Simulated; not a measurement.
# AuLu2Ge4Al6Cr, a composed functional: a self-consistent calculation at fixed positions

Program: an electronic-structure code (development build), plane waves with its own PAW datasets. The cell is a crystal's, with a point defect. It was generated, and needn't be a real material.

## Input

Lengths are in Å, energies in eV and positions fractional. Keys for the starting density, mixing and convergence are left out.

```yaml
crystal:
  lattice:
    - [2.063309, 3.652907, 0.05448]
    - [-2.162111, 3.70995, 0.040292]
    - [0.089968, -2.234332, 17.204138]
  atoms:
    - { symbol: Au, position: [0.987622, 0.01792, 0.008959] }
    - { symbol: Lu, position: [0.40764, 0.48961, 0.308448] }
    - { symbol: Lu, position: [0.602605, 0.565134, 0.686784] }
    - { symbol: Ge, position: [0.172931, 0.126972, 0.413512] }
    - { symbol: Ge, position: [0.832731, 0.875984, 0.587265] }
    - { symbol: Al, position: [0.652152, 0.714573, 0.049048] }
    - { symbol: Al, position: [0.326447, 0.310727, 0.955402] }
    - { symbol: Al, position: [0.78122, 0.868322, 0.432443] }
    - { symbol: Al, position: [0.162218, 0.182284, 0.560211] }
    - { symbol: Ge, position: [0.701227, 0.720722, 0.201234] }
    - { symbol: Ge, position: [0.232843, 0.240087, 0.809321] }
    - { symbol: Al, position: [0.033834, 0.065247, 0.157172] }
    - { symbol: Al, position: [0.826918, 0.051542, 0.837531] }
    - { symbol: Cr, position: [0.485765, 0.475642, 0.526923] }
kpoints:
  mp_grid: { grid: [5, 5, 1], shift: [0.0, 0.5, 0.5] }
magnetization:
  spin_polarized: false
scf:
  occupations: { method: gaussian, width: 0.1044 }
  lower_state_search: "off"
hamiltonian:
  pseudopotentials: { kind: paw }
  xc: { exchange: pbe, correlation: lda }
basis:
  ecutwfc: 420
```

## Result

- Free energy: -66902.0741 eV per cell, -4778.7196 eV per atom (its zero depends on the PAW datasets)
- Energy extrapolated to zero smearing: -66902.0640 eV per cell
- Valence electrons: 157
- k-points at the start of the run: 13
- Spin: not polarised

Electrons near each atom are the smooth valence density's integral over a sphere (radii in Å: Au 1.40, Lu 1.40, Ge 1.40, Al 1.40, Cr 1.40). The spheres may overlap, only waves up to 11 Å⁻¹ are summed, and the values aren't ionic charges.

| Atom | Electrons |
|---|---|
| Au 1 | 18.26 |
| Lu 2 | 22.83 |
| Lu 3 | 22.90 |
| Ge 4 | 13.36 |
| Ge 5 | 13.43 |
| Al 6 | 2.31 |
| Al 7 | 2.24 |
| Al 8 | 2.43 |
| Al 9 | 2.67 |
| Ge 10 | 13.25 |
| Ge 11 | 13.35 |
| Al 12 | 2.16 |
| Al 13 | 2.24 |
| Cr 14 | 13.67 |

Long-wave Fourier components of the smooth valence density, as its integral over the cell times exp(-iG·r), in electrons:

| h k l | d, Å | Re | Im |
|---|---|---|---|
| 0 0 1 | 17.231 | -24.5 | 0.61 |
| 0 0 2 | 8.616 | -6.66 | -6.17 |
| 0 0 3 | 5.744 | 23.4 | 6.84 |
| 0 0 4 | 4.308 | 15.9 | -11.2 |
| 0 1 0 | 3.699 | -17.1 | 2.08 |
| 0 1 -1 | 3.666 | 18.1 | -4.67 |
| 1 1 -1 | 3.663 | -17.3 | 2.14 |
| 1 1 0 | 3.656 | 21.2 | -9.69 |
| 1 0 0 | 3.617 | -18.7 | 1.24 |
| 1 0 -1 | 3.577 | 34.7 | -1.57 |
| 0 1 1 | 3.570 | 28.6 | -1.54 |
| 1 1 -2 | 3.515 | 20.4 | 14.1 |
| 1 0 1 | 3.504 | 15.2 | 3.15 |
| 1 1 1 | 3.495 | 3.85 | -7.87 |

This state isn't known to be the ground state.
